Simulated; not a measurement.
# CsP3Zn4, PBE: a self-consistent calculation at fixed positions

Program: an electronic-structure code (development build), plane waves with its own PAW datasets. The cell is strained, with displaced atoms. It was generated, and needn't be a real material.

## Input

Lengths are in Å, energies in eV and positions fractional. Keys for the starting density, mixing and convergence are left out.

```yaml
crystal:
  lattice:
    - [3.92504, -0.132151, 0.041279]
    - [-0.132151, 3.841907, 0.018462]
    - [0.104404, 0.046694, 10.259507]
  atoms:
    - { symbol: Cs, position: [0.996388, 0.040837, 0.498455] }
    - { symbol: P, position: [0.467297, 0.457392, 0.271917] }
    - { symbol: P, position: [0.44087, 0.488646, 0.741725] }
    - { symbol: P, position: [0.94981, 0.940366, 0.9881] }
    - { symbol: Zn, position: [0.951257, 0.477934, 0.151779] }
    - { symbol: Zn, position: [0.531804, 0.973754, 0.154214] }
    - { symbol: Zn, position: [0.947541, 0.483095, 0.839794] }
    - { symbol: Zn, position: [0.405395, 0.965699, 0.866324] }
kpoints:
  mp_grid: { grid: [5, 5, 2], shift: [0.0, 0.0, 0.0] }
magnetization:
  spin_polarized: false
scf:
  occupations: { method: fermi_dirac, width: 0.023 }
  lower_state_search: "off"
hamiltonian:
  pseudopotentials: { kind: paw }
  xc: pbe
basis:
  ecutwfc: 420
```

## Result

- Free energy: -21214.6847 eV per cell, -2651.8356 eV per atom (its zero depends on the PAW datasets)
- Energy extrapolated to zero smearing: -21214.6847 eV per cell
- Valence electrons: 72
- k-points at the start of the run: 26
- Spin: not polarised

Electrons near each atom are the smooth valence density's integral over a sphere (radii in Å: Cs 1.40, P 1.39, Zn 1.40). The spheres may overlap, only waves up to 11 Å⁻¹ are summed, and the values aren't ionic charges.

| Atom | Electrons |
|---|---|
| Cs 1 | 6.70 |
| P 2 | 4.82 |
| P 3 | 4.93 |
| P 4 | 5.00 |
| Zn 5 | 11.64 |
| Zn 6 | 11.69 |
| Zn 7 | 11.83 |
| Zn 8 | 11.86 |

Long-wave Fourier components of the smooth valence density, as its integral over the cell times exp(-iG·r), in electrons:

| h k l | d, Å | Re | Im |
|---|---|---|---|
| 0 0 1 | 10.257 | 22.8 | -0.25 |
| 0 0 2 | 5.129 | -10.4 | 1.47 |
| 1 0 0 | 3.917 | 2.54 | 1.85 |
| 0 1 0 | 3.835 | 1.08 | 0.20 |
| 1 0 1 | 3.686 | 3.87 | 3.84 |
| 1 0 -1 | 3.634 | -7.14 | -0.56 |
| 0 1 1 | 3.605 | -1.15 | 1.93 |
| 0 1 -1 | 3.580 | 0.89 | 4.04 |
| 0 0 3 | 3.419 | -33.7 | 2.00 |
| 1 0 2 | 3.146 | 12.9 | 0.10 |
| 0 1 2 | 3.087 | 10.3 | 1.41 |
| 1 0 -2 | 3.082 | 0.01 | -0.76 |
| 0 1 -2 | 3.056 | 11.7 | -0.15 |
| 1 -1 0 | 2.839 | -23.8 | -2.28 |

This state isn't known to be the ground state.
